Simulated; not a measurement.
# Rb4Te6, RPBE: a self-consistent calculation at fixed positions

Program: an electronic-structure code (development build), plane waves with its own PAW datasets. The cell is a known structure type with other elements put in, at an estimated volume. It was generated, and needn't be a real material.

## Input

Lengths are in Å, energies in eV and positions fractional. Keys for the starting density, mixing and convergence are left out.

```yaml
crystal:
  lattice:
    - [4.1365, 5.717174, 0.0]
    - [4.1365, -5.717174, 0.0]
    - [0.0, 0.0, -8.400423]
  atoms:
    - { symbol: Rb, position: [0.0982, 0.9018, 0.0481] }
    - { symbol: Rb, position: [0.9018, 0.0982, 0.5481] }
    - { symbol: Te, position: [0.7883, 0.2117, 0.0] }
    - { symbol: Te, position: [0.2117, 0.7883, 0.5] }
    - { symbol: Te, position: [0.0736, 0.4014, 0.1727] }
    - { symbol: Te, position: [0.9264, 0.5986, 0.6727] }
    - { symbol: Te, position: [0.5986, 0.9264, 0.1727] }
    - { symbol: Te, position: [0.4014, 0.0736, 0.6727] }
    - { symbol: Rb, position: [0.5777, 0.4223, 0.3295] }
    - { symbol: Rb, position: [0.4223, 0.5777, 0.8295] }
kpoints:
  mp_grid: { grid: [3, 3, 2], shift: [0.0, 0.0, 0.5] }
magnetization:
  spin_polarized: false
scf:
  occupations: { method: gaussian, width: 0.1277 }
  lower_state_search: "off"
hamiltonian:
  pseudopotentials: { kind: paw }
  xc: rpbe
basis:
  ecutwfc: 420
```

## Result

- Free energy: -55034.2970 eV per cell, -5503.4297 eV per atom (its zero depends on the PAW datasets)
- Energy extrapolated to zero smearing: -55034.2970 eV per cell
- Valence electrons: 132
- k-points at the start of the run: 4
- Spin: not polarised

Electrons near each atom are the smooth valence density's integral over a sphere (radii in Å: Rb 1.40, Te 1.40). The spheres may overlap, only waves up to 11 Å⁻¹ are summed, and the values aren't ionic charges.

| Atom | Electrons |
|---|---|
| Rb 1 | 7.48 |
| Rb 2 | 7.48 |
| Te 3 | 14.32 |
| Te 4 | 14.32 |
| Te 5 | 14.28 |
| Te 6 | 14.28 |
| Te 7 | 14.28 |
| Te 8 | 14.28 |
| Rb 9 | 7.47 |
| Rb 10 | 7.47 |

Long-wave Fourier components of the smooth valence density, as the integral over the cell of the density times exp(-iG·r), in electrons:

| h k l | d, Å | Re | Im |
|---|---|---|---|
| 0 1 0 | 6.703 | 8.12 | 0.00 |
| 1 0 0 | 6.703 | 8.12 | 0.00 |
| 1 -1 0 | 5.717 | -37.2 | 0.00 |
| 0 1 1 | 5.239 | -6.29 | -16.7 |
| 0 1 -1 | 5.239 | 6.29 | -16.7 |
| 1 0 1 | 5.239 | 6.29 | 16.7 |
| 1 0 -1 | 5.239 | -6.29 | 16.7 |
| 1 -1 1 | 4.726 | 26.9 | 26.2 |
| 1 -1 -1 | 4.726 | -26.9 | 26.2 |
| 0 0 2 | 4.200 | -0.03 | -36.4 |
| 1 1 0 | 4.136 | -0.61 | 0.00 |
| 0 1 2 | 3.559 | 15.5 | -13.4 |
| 0 1 -2 | 3.559 | 15.5 | 13.4 |
| 1 0 2 | 3.559 | 15.5 | -13.4 |

This state isn't known to be the ground state.
